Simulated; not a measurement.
# As2S6Nb2P2, r2SCAN: a self-consistent calculation at fixed positions

Program: an electronic-structure code (development build), plane waves with its own PAW datasets. The cell is a stack of two films. It was generated, and needn't be a real material.

## Input

Lengths are in Å, energies in eV and positions fractional. Keys for the starting density, mixing and convergence are left out.

```yaml
crystal:
  lattice:
    - [6.266564, 0.097511, 0.045838]
    - [0.399715, -3.40066, -0.050587]
    - [0.082662, 0.174899, 10.894368]
  atoms:
    - { symbol: As, position: [0.856372, 0.226215, 0.216483] }
    - { symbol: As, position: [0.873428, 0.636721, 0.506775] }
    - { symbol: S, position: [0.054223, 0.223839, 0.016927] }
    - { symbol: S, position: [0.11723, 0.67272, 0.296125] }
    - { symbol: S, position: [0.598539, 0.6493, 0.158381] }
    - { symbol: S, position: [0.624112, 0.149875, 0.407857] }
    - { symbol: Nb, position: [0.84504, 0.307636, 0.812915] }
    - { symbol: Nb, position: [0.403002, 0.534487, 0.694176] }
    - { symbol: P, position: [0.712613, 0.860429, 0.639474] }
    - { symbol: P, position: [0.572439, 0.959403, 0.849313] }
    - { symbol: S, position: [0.173736, 0.187719, 0.638559] }
    - { symbol: S, position: [0.105744, 0.60738, 0.860534] }
kpoints:
  mp_grid: { grid: [3, 5, 2], shift: [0.5, 0.5, 0.5] }
magnetization:
  spin_polarized: false
scf:
  occupations: { method: fermi_dirac }
  lower_state_search: "off"
hamiltonian:
  pseudopotentials: { kind: paw }
  xc: r2scan
basis:
  ecutwfc: 500
```

## Result

- Free energy: -25804.1126 eV per cell, -2150.3427 eV per atom (its zero depends on the PAW datasets)
- Energy extrapolated to zero smearing: -25804.0011 eV per cell
- Valence electrons: 102
- k-points at the start of the run: 15
- Spin: not polarised

Electrons near each atom are the smooth valence density's integral over a sphere (radii in Å: As 1.40, S 1.32, Nb 1.40, P 1.39). The spheres may overlap, only waves up to 11 Å⁻¹ are summed, and the values aren't ionic charges.

| Atom | Electrons |
|---|---|
| As 1 | 14.09 |
| As 2 | 14.49 |
| S 3 | 5.31 |
| S 4 | 5.13 |
| S 5 | 5.25 |
| S 6 | 5.15 |
| Nb 7 | 11.90 |
| Nb 8 | 11.84 |
| P 9 | 5.76 |
| P 10 | 4.91 |
| S 11 | 5.81 |
| S 12 | 5.84 |

Long-wave Fourier components of the smooth valence density, as its integral over the cell times exp(-iG·r), in electrons:

| h k l | d, Å | Re | Im |
|---|---|---|---|
| 0 0 1 | 10.889 | -8.77 | 11.4 |
| 1 0 0 | 6.234 | 17.2 | 22.3 |
| 1 0 1 | 5.454 | 10.6 | -11.8 |
| 0 0 2 | 5.445 | -17.0 | -4.32 |
| 1 0 -1 | 5.368 | -7.96 | 3.53 |
| 1 0 2 | 4.138 | 2.37 | 5.07 |
| 1 0 -2 | 4.064 | 7.78 | -5.30 |
| 0 0 3 | 3.630 | -15.2 | 5.69 |
| 0 1 0 | 3.405 | -14.3 | -6.91 |
| 0 1 -1 | 3.280 | 8.85 | -4.01 |
| 0 1 1 | 3.221 | 1.58 | -18.7 |
| 1 0 3 | 3.162 | -16.5 | -13.3 |
| 1 1 0 | 3.125 | 3.64 | -5.72 |
| 2 0 0 | 3.117 | -1.08 | 16.1 |

This state isn't known to be the ground state.
